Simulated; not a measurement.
# CoO3Sr2, PBE: a self-consistent calculation at fixed positions

Program: an electronic-structure code (development build), plane waves with its own PAW datasets. The cell is a known structure type with other elements put in, at an estimated volume. It was generated, and needn't be a real material.

## Input

Lengths are in Å, energies in eV and positions fractional. Keys for the starting density, mixing and convergence are left out.

```yaml
crystal:
  lattice:
    - [2.554267, 2.408585, 0.0]
    - [2.554267, -2.408585, 0.0]
    - [1.622601, 0.0, -11.344214]
  atoms:
    - { symbol: Co, position: [0.702, 0.702, 0.495] }
    - { symbol: O, position: [0.183, 0.183, 0.503] }
    - { symbol: O, position: [0.837, 0.837, 0.323] }
    - { symbol: Sr, position: [0.312, 0.312, 0.273] }
    - { symbol: Sr, position: [0.182, 0.182, 0.719] }
    - { symbol: O, position: [0.718, 0.718, 0.662] }
kpoints:
  mp_grid: { grid: [5, 5, 2], shift: [0.0, 0.0, 0.0] }
magnetization:
  spin_polarized: false
scf:
  occupations: { method: fermi_dirac }
  lower_state_search: "off"
hamiltonian:
  pseudopotentials: { kind: paw }
  xc: pbe
basis:
  ecutwfc: 420
```

## Result

- Free energy: -13918.3927 eV per cell, -2319.7321 eV per atom (its zero depends on the PAW datasets)
- Energy extrapolated to zero smearing: -13918.2732 eV per cell
- Valence electrons: 55
- k-points at the start of the run: 18
- Spin: not polarised

Electrons near each atom are the smooth valence density's integral over a sphere (radii in Å: Co 1.39, O 0.95, Sr 1.40). The spheres may overlap, only waves up to 11 Å⁻¹ are summed, and the values aren't ionic charges.

| Atom | Electrons |
|---|---|
| Co 1 | 16.32 |
| O 2 | 5.44 |
| O 3 | 5.63 |
| Sr 4 | 8.11 |
| Sr 5 | 8.11 |
| O 6 | 5.63 |

Long-wave Fourier components of the smooth valence density, as its integral over the cell times exp(-iG·r), in electrons:

| h k l | d, Å | Re | Im |
|---|---|---|---|
| 0 0 1 | 11.344 | -31.4 | -0.76 |
| 0 0 2 | 5.672 | 0.56 | -0.54 |
| 0 0 3 | 3.781 | -2.55 | 0.91 |
| 0 1 0 | 3.488 | -0.18 | 7.37 |
| 1 0 0 | 3.488 | -0.18 | 7.37 |
| 0 1 1 | 3.429 | 1.24 | -9.68 |
| 1 0 1 | 3.429 | 1.24 | -9.68 |
| 0 1 -1 | 3.246 | 1.14 | -11.7 |
| 1 0 -1 | 3.246 | 1.14 | -11.7 |
| 0 1 2 | 3.110 | -3.42 | 12.9 |
| 1 0 2 | 3.110 | -3.42 | 12.9 |
| 0 1 -2 | 2.850 | -2.57 | 9.85 |
| 1 0 -2 | 2.850 | -2.57 | 9.85 |
| 0 0 4 | 2.836 | 19.6 | 1.21 |

This state isn't known to be the ground state.
